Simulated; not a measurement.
# PbS2, a composed functional: a self-consistent calculation at fixed positions

Program: an electronic-structure code (development build), plane waves with its own PAW datasets. The cell is a crystal's, with a point defect. It was generated, and needn't be a real material.

## Input

Lengths are in Å, energies in eV and positions fractional. Keys for the starting density, mixing and convergence are left out.

```yaml
crystal:
  lattice:
    - [-5.81694, 2.910183, 2.911487]
    - [2.881742, -0.025029, 2.883058]
    - [2.874154, 2.858991, -0.017441]
  atoms:
    - { symbol: Pb, position: [0.456167, 0.539659, 0.492893] }
    - { symbol: S, position: [0.262219, 0.788204, 0.767341] }
    - { symbol: S, position: [0.755536, 0.363199, 0.212548] }
kpoints:
  mp_grid: { grid: [3, 5, 5], shift: [0.5, 0.5, 0.5] }
magnetization:
  spin_polarized: false
scf:
  occupations: { method: fermi_dirac }
  lower_state_search: "off"
hamiltonian:
  pseudopotentials: { kind: paw }
  xc: { exchange: slater, correlation: none }
basis:
  ecutwfc: 420
```

## Result

- Free energy: -13038.1217 eV per cell, -4346.0406 eV per atom (its zero depends on the PAW datasets)
- Energy extrapolated to zero smearing: -13038.0749 eV per cell
- Valence electrons: 26
- k-points at the start of the run: 38
- Spin: not polarised

Electrons near each atom are the smooth valence density's integral over a sphere (radii in Å: Pb 1.40, S 1.32). The spheres may overlap, only waves up to 11 Å⁻¹ are summed, and the values aren't ionic charges.

| Atom | Electrons |
|---|---|
| Pb 1 | 11.86 |
| S 2 | 5.09 |
| S 3 | 4.85 |

Long-wave Fourier components of the smooth valence density, as its integral over the cell times exp(-iG·r), in electrons:

| h k l | d, Å | Re | Im |
|---|---|---|---|
| 1 0 0 | 6.708 | -11.6 | -3.13 |
| 0 1 0 | 3.490 | -9.50 | 2.82 |
| 0 0 1 | 3.468 | -7.32 | -0.25 |
| 1 -1 -1 | 3.466 | -6.99 | -3.63 |
| 2 0 0 | 3.354 | 1.14 | 4.95 |
| 1 -1 0 | 3.346 | 1.81 | 1.74 |
| 1 0 -1 | 3.334 | 2.05 | 2.57 |
| 0 1 1 | 3.307 | 2.52 | 0.71 |
| 1 1 0 | 2.894 | 11.1 | -2.11 |
| 2 -1 -1 | 2.893 | 9.69 | 6.29 |
| 1 0 1 | 2.878 | 11.3 | 2.27 |
| 2 -1 0 | 2.663 | -3.42 | -4.18 |
| 2 0 -1 | 2.661 | -6.07 | -3.02 |
| 1 1 1 | 2.635 | -6.42 | -0.39 |

This state isn't known to be the ground state.
